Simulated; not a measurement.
# Rb2I6Pt, a composed functional: a self-consistent calculation at fixed positions

Program: an electronic-structure code (development build), plane waves with its own PAW datasets. The cell is strained, with displaced atoms. It was generated, and needn't be a real material.

## Input

Lengths are in Å, energies in eV and positions fractional. Keys for the starting density, mixing and convergence are left out.

```yaml
crystal:
  lattice:
    - [0.032223, 5.711041, 5.63492]
    - [5.696881, 0.048816, 5.618327]
    - [5.662931, 5.660498, 0.082766]
  atoms:
    - { symbol: Rb, position: [0.260315, 0.216388, 0.291129] }
    - { symbol: Rb, position: [0.757911, 0.762339, 0.73664] }
    - { symbol: I, position: [0.251573, 0.229471, 0.759595] }
    - { symbol: I, position: [0.753651, 0.769952, 0.250634] }
    - { symbol: I, position: [0.752753, 0.266702, 0.247785] }
    - { symbol: I, position: [0.231677, 0.766645, 0.757825] }
    - { symbol: I, position: [0.242023, 0.737744, 0.256463] }
    - { symbol: I, position: [0.753346, 0.247982, 0.741956] }
    - { symbol: Pt, position: [0.991233, 0.990244, 0.018823] }
kpoints:
  mp_grid: { grid: [3, 3, 3], shift: [0.5, 0.0, 0.0] }
magnetization:
  spin_polarized: false
scf:
  occupations: { method: gaussian, width: 0.0264 }
  lower_state_search: "off"
hamiltonian:
  pseudopotentials: { kind: paw }
  xc: { exchange: { b88: 0.51, slater: 0.49 }, correlation: pbe }
basis:
  ecutwfc: 420
```

## Result

- Free energy: -63284.5929 eV per cell, -7031.6214 eV per atom (its zero depends on the PAW datasets)
- Energy extrapolated to zero smearing: -63284.5929 eV per cell
- Valence electrons: 138
- k-points at the start of the run: 14
- Spin: not polarised

Electrons near each atom are the smooth valence density's integral over a sphere (radii in Å: Rb 1.40, I 1.40, Pt 1.40). The spheres may overlap, only waves up to 11 Å⁻¹ are summed, and the values aren't ionic charges.

| Atom | Electrons |
|---|---|
| Rb 1 | 7.43 |
| Rb 2 | 7.43 |
| I 3 | 15.05 |
| I 4 | 15.12 |
| I 5 | 15.02 |
| I 6 | 15.04 |
| I 7 | 15.03 |
| I 8 | 15.02 |
| Pt 9 | 16.82 |

Long-wave Fourier components of the smooth valence density, as the integral over the cell of the density times exp(-iG·r), in electrons:

| h k l | d, Å | Re | Im |
|---|---|---|---|
| 1 1 1 | 6.572 | 19.3 | -0.11 |
| 1 0 0 | 6.522 | 19.1 | 1.00 |
| 0 1 0 | 6.496 | 20.9 | 1.02 |
| 0 0 1 | 6.444 | 13.8 | -1.68 |
| 0 1 1 | 5.663 | 30.3 | 3.50 |
| 1 0 1 | 5.661 | 30.6 | -0.07 |
| 1 1 0 | 5.584 | 30.2 | 2.17 |
| 2 1 1 | 4.011 | -0.59 | -1.79 |
| 1 -1 0 | 4.005 | -0.67 | -4.95 |
| 1 1 2 | 4.003 | -1.11 | -4.80 |
| 1 2 1 | 4.000 | 0.18 | 8.86 |
| 1 0 -1 | 3.953 | -0.94 | 0.83 |
| 0 1 -1 | 3.941 | -1.28 | 0.04 |
| 2 1 2 | 3.429 | 10.1 | -0.48 |

This state isn't known to be the ground state.
